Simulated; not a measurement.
# Nb2F11Li4, a composed functional: a self-consistent calculation at fixed positions

Program: an electronic-structure code (development build), plane waves with its own PAW datasets. The cell is a crystal's, with a point defect. It was generated, and needn't be a real material.

## Input

Lengths are in Å, energies in eV and positions fractional. Keys for the starting density, mixing and convergence are left out.

```yaml
crystal:
  lattice:
    - [2.411471, 4.267047, -0.027645]
    - [-2.570859, 4.359069, -0.031463]
    - [0.007103, -0.063491, 9.340767]
  atoms:
    - { symbol: Nb, position: [0.003824, 0.989631, 0.002917] }
    - { symbol: Nb, position: [0.998523, 0.985542, 0.503463] }
    - { symbol: F, position: [0.332063, 0.671516, 0.129303] }
    - { symbol: F, position: [0.336618, 0.663075, 0.630633] }
    - { symbol: F, position: [0.998399, 0.334355, 0.133302] }
    - { symbol: F, position: [0.990927, 0.338049, 0.62907] }
    - { symbol: F, position: [0.674177, 0.008625, 0.130533] }
    - { symbol: F, position: [0.670549, 0.993286, 0.630384] }
    - { symbol: F, position: [0.00565, 0.664944, 0.379187] }
    - { symbol: F, position: [0.006918, 0.667337, 0.870929] }
    - { symbol: F, position: [0.670625, 0.332505, 0.373078] }
    - { symbol: F, position: [0.662363, 0.330317, 0.874446] }
    - { symbol: F, position: [0.336314, 0.998075, 0.87176] }
    - { symbol: Li, position: [0.328047, 0.334236, 0.241556] }
    - { symbol: Li, position: [0.333452, 0.332176, 0.748034] }
    - { symbol: Li, position: [0.676101, 0.661642, 0.249] }
    - { symbol: Li, position: [0.660936, 0.667524, 0.748312] }
kpoints:
  mp_grid: { grid: [4, 4, 2], shift: [0.5, 0.0, 0.0] }
magnetization:
  spin_polarized: false
scf:
  occupations: { method: fermi_dirac }
  lower_state_search: "off"
hamiltonian:
  pseudopotentials: { kind: paw }
  xc: { exchange: b88, correlation: pbe }
basis:
  ecutwfc: 420
```

## Result

- Free energy: -18878.5503 eV per cell, -1110.5030 eV per atom (its zero depends on the PAW datasets)
- Energy extrapolated to zero smearing: -18878.2430 eV per cell
- Valence electrons: 115
- k-points at the start of the run: 16
- Spin: not polarised

Electrons near each atom are the smooth valence density's integral over a sphere (radii in Å: Nb 1.40, F 0.96, Li 1.40). The spheres may overlap, only waves up to 11 Å⁻¹ are summed, and the values aren't ionic charges.

| Atom | Electrons |
|---|---|
| Nb 1 | 11.50 |
| Nb 2 | 11.49 |
| F 3 | 6.75 |
| F 4 | 6.74 |
| F 5 | 6.74 |
| F 6 | 6.72 |
| F 7 | 6.76 |
| F 8 | 6.74 |
| F 9 | 6.75 |
| F 10 | 6.73 |
| F 11 | 6.72 |
| F 12 | 6.72 |
| F 13 | 6.73 |
| Li 14 | 3.40 |
| Li 15 | 3.51 |
| Li 16 | 3.29 |
| Li 17 | 3.56 |

Long-wave Fourier components of the smooth valence density, as its integral over the cell times exp(-iG·r), in electrons:

| h k l | d, Å | Re | Im |
|---|---|---|---|
| 0 0 1 | 9.340 | 4.57 | 5.25 |
| 0 0 2 | 4.670 | 6.61 | -7.51 |
| 0 1 0 | 4.383 | 7.00 | 1.31 |
| 1 1 0 | 4.311 | 17.5 | 7.08 |
| 1 0 0 | 4.245 | 16.8 | 5.59 |
| 0 1 -1 | 3.980 | 5.58 | -5.03 |
| 0 1 1 | 3.956 | 3.88 | 3.69 |
| 1 1 -1 | 3.934 | -5.01 | -1.22 |
| 1 1 1 | 3.894 | 1.87 | -6.16 |
| 1 0 -1 | 3.873 | -6.56 | -1.54 |
| 1 0 1 | 3.856 | 1.20 | -7.21 |
| 0 1 -2 | 3.208 | 17.9 | 7.34 |
| 1 1 -2 | 3.189 | 23.0 | -0.93 |
| 0 1 2 | 3.183 | 17.8 | -4.42 |

This state isn't known to be the ground state.
